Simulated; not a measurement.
# Yb2Bi2Au2, a composed functional: a self-consistent calculation at fixed positions

Program: an electronic-structure code (development build), plane waves with its own PAW datasets. The cell is strained, with displaced atoms. It was generated, and needn't be a real material.

## Input

Lengths are in Å, energies in eV and positions fractional. Keys for the starting density, mixing and convergence are left out.

```yaml
crystal:
  lattice:
    - [-3.444556, 6.920871, 3.442334]
    - [3.445552, -0.001274, 3.445879]
    - [3.448346, 3.464364, -0.004068]
  atoms:
    - { symbol: Yb, position: [0.140014, 0.392782, 0.25141] }
    - { symbol: Yb, position: [0.640323, 0.905025, 0.195493] }
    - { symbol: Bi, position: [0.222331, 0.792703, 0.50016] }
    - { symbol: Bi, position: [0.733543, 0.241538, 0.529868] }
    - { symbol: Au, position: [0.019695, 0.999728, 0.000947] }
    - { symbol: Au, position: [0.488262, 0.45334, 0.019838] }
kpoints:
  mp_grid: { grid: [1, 3, 3], shift: [0, 0, 0] }
magnetization:
  spin_polarized: false
scf:
  occupations: { method: fermi_dirac }
hamiltonian:
  pseudopotentials: { kind: paw }
  xc:
    exchange: pbe
    correlation: pbe
    exx: { coeff: 0.407, omega: 0.166 }
basis:
  ecutwfc: 420
```

## Result

The hybrid ran on the mesh above. Its free energy and density were then corrected to a 3×4×5 mesh, by adding the change that a PBE run showed between the two meshes.

- Free energy: -78700.3230 eV per cell, -13116.7205 eV per atom (its zero depends on the PAW datasets)
- Valence electrons: 116
- k-points at the start of the run: 5
- Spin: not polarised

Electrons near each atom are the smooth valence density's integral over a sphere (radii in Å: Yb 1.40, Bi 1.40, Au 1.40). The spheres may overlap, only waves up to 11 Å⁻¹ are summed, and the values aren't ionic charges.

| Atom | Electrons |
|---|---|
| Yb 1 | 22.34 |
| Yb 2 | 22.29 |
| Bi 3 | 12.99 |
| Bi 4 | 13.00 |
| Au 5 | 17.82 |
| Au 6 | 17.82 |

Long-wave Fourier components of the smooth valence density, as its integral over the cell times exp(-iG·r), in electrons:

| h k l | d, Å | Re | Im |
|---|---|---|---|
| 1 0 0 | 7.967 | 0.89 | -3.31 |
| 1 0 1 | 4.176 | -7.93 | 3.14 |
| 0 1 0 | 4.160 | 4.87 | -5.87 |
| 0 1 1 | 4.158 | 2.48 | 1.59 |
| 0 0 1 | 3.991 | 14.6 | -36.7 |
| 1 -1 0 | 3.986 | 6.78 | 27.9 |
| 1 1 1 | 3.984 | 10.7 | 40.3 |
| 2 0 0 | 3.983 | 1.28 | -44.1 |
| 2 0 1 | 3.463 | 8.33 | 1.10 |
| 1 1 0 | 3.447 | 8.63 | 12.4 |
| 1 -1 -1 | 3.447 | 7.95 | 7.16 |
| 2 -1 0 | 3.169 | -2.97 | -3.71 |
| 2 1 1 | 3.168 | 2.81 | -10.7 |
| 1 0 -1 | 3.166 | -1.83 | 1.61 |

This state isn't known to be the ground state.
